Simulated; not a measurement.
# Sb2Ag2Na4, PBE: a self-consistent calculation at fixed positions

Program: an electronic-structure code (development build), plane waves with its own PAW datasets. The cell is a known structure type with other elements put in, at an estimated volume. It was generated, and needn't be a real material.

## Input

Lengths are in Å, energies in eV and positions fractional. Keys for the starting density, mixing and convergence are left out.

```yaml
crystal:
  lattice:
    - [4.656018, 3.794461, 0.0]
    - [4.656018, -3.794461, 0.0]
    - [0.0, 0.0, -5.861795]
  atoms:
    - { symbol: Sb, position: [0.2076, 0.7924, 0.75] }
    - { symbol: Sb, position: [0.7924, 0.2076, 0.25] }
    - { symbol: Ag, position: [0.5, 0.5, 0.0] }
    - { symbol: Ag, position: [0.5, 0.5, 0.5] }
    - { symbol: Na, position: [0.6614, 0.9836, 0.75] }
    - { symbol: Na, position: [0.3386, 0.0164, 0.25] }
    - { symbol: Na, position: [0.9836, 0.6614, 0.25] }
    - { symbol: Na, position: [0.0164, 0.3386, 0.75] }
kpoints:
  mp_grid: { grid: [3, 3, 3], shift: [0.5, 0.5, 0.5] }
magnetization:
  spin_polarized: false
scf:
  occupations: { method: fermi_dirac }
  lower_state_search: "off"
hamiltonian:
  pseudopotentials: { kind: paw }
  xc: pbe
basis:
  ecutwfc: 420
```

## Result

- Free energy: -34098.7081 eV per cell, -4262.3385 eV per atom (its zero depends on the PAW datasets)
- Energy extrapolated to zero smearing: -34098.7078 eV per cell
- Valence electrons: 104
- k-points at the start of the run: 8
- Spin: not polarised

Electrons near each atom are the smooth valence density's integral over a sphere (radii in Å: Sb 1.40, Ag 1.40, Na 1.40). The spheres may overlap, only waves up to 11 Å⁻¹ are summed, and the values aren't ionic charges.

| Atom | Electrons |
|---|---|
| Sb 1 | 13.21 |
| Sb 2 | 13.21 |
| Ag 3 | 18.12 |
| Ag 4 | 18.12 |
| Na 5 | 8.25 |
| Na 6 | 8.25 |
| Na 7 | 8.25 |
| Na 8 | 8.25 |

Long-wave Fourier components of the smooth valence density, as its integral over the cell times exp(-iG·r), in electrons:

| h k l | d, Å | Re | Im |
|---|---|---|---|
| 0 1 0 | 5.883 | -19.5 | 0.00 |
| 1 0 0 | 5.883 | -19.5 | 0.00 |
| 1 1 0 | 4.656 | 36.6 | 0.00 |
| 0 1 1 | 4.152 | -10.5 | 0.00 |
| 0 1 -1 | 4.152 | 10.5 | 0.00 |
| 1 0 1 | 4.152 | 10.5 | 0.00 |
| 1 0 -1 | 4.152 | -10.5 | 0.00 |
| 1 -1 0 | 3.795 | -1.90 | 0.00 |
| 1 -1 1 | 3.185 | -14.9 | 0.00 |
| 1 -1 -1 | 3.185 | 14.9 | 0.00 |
| 0 2 0 | 2.941 | 17.0 | 0.00 |
| 2 0 0 | 2.941 | 17.0 | 0.00 |
| 0 0 2 | 2.931 | -18.9 | 0.00 |
| 1 2 0 | 2.873 | -33.5 | 0.00 |

This state isn't known to be the ground state.
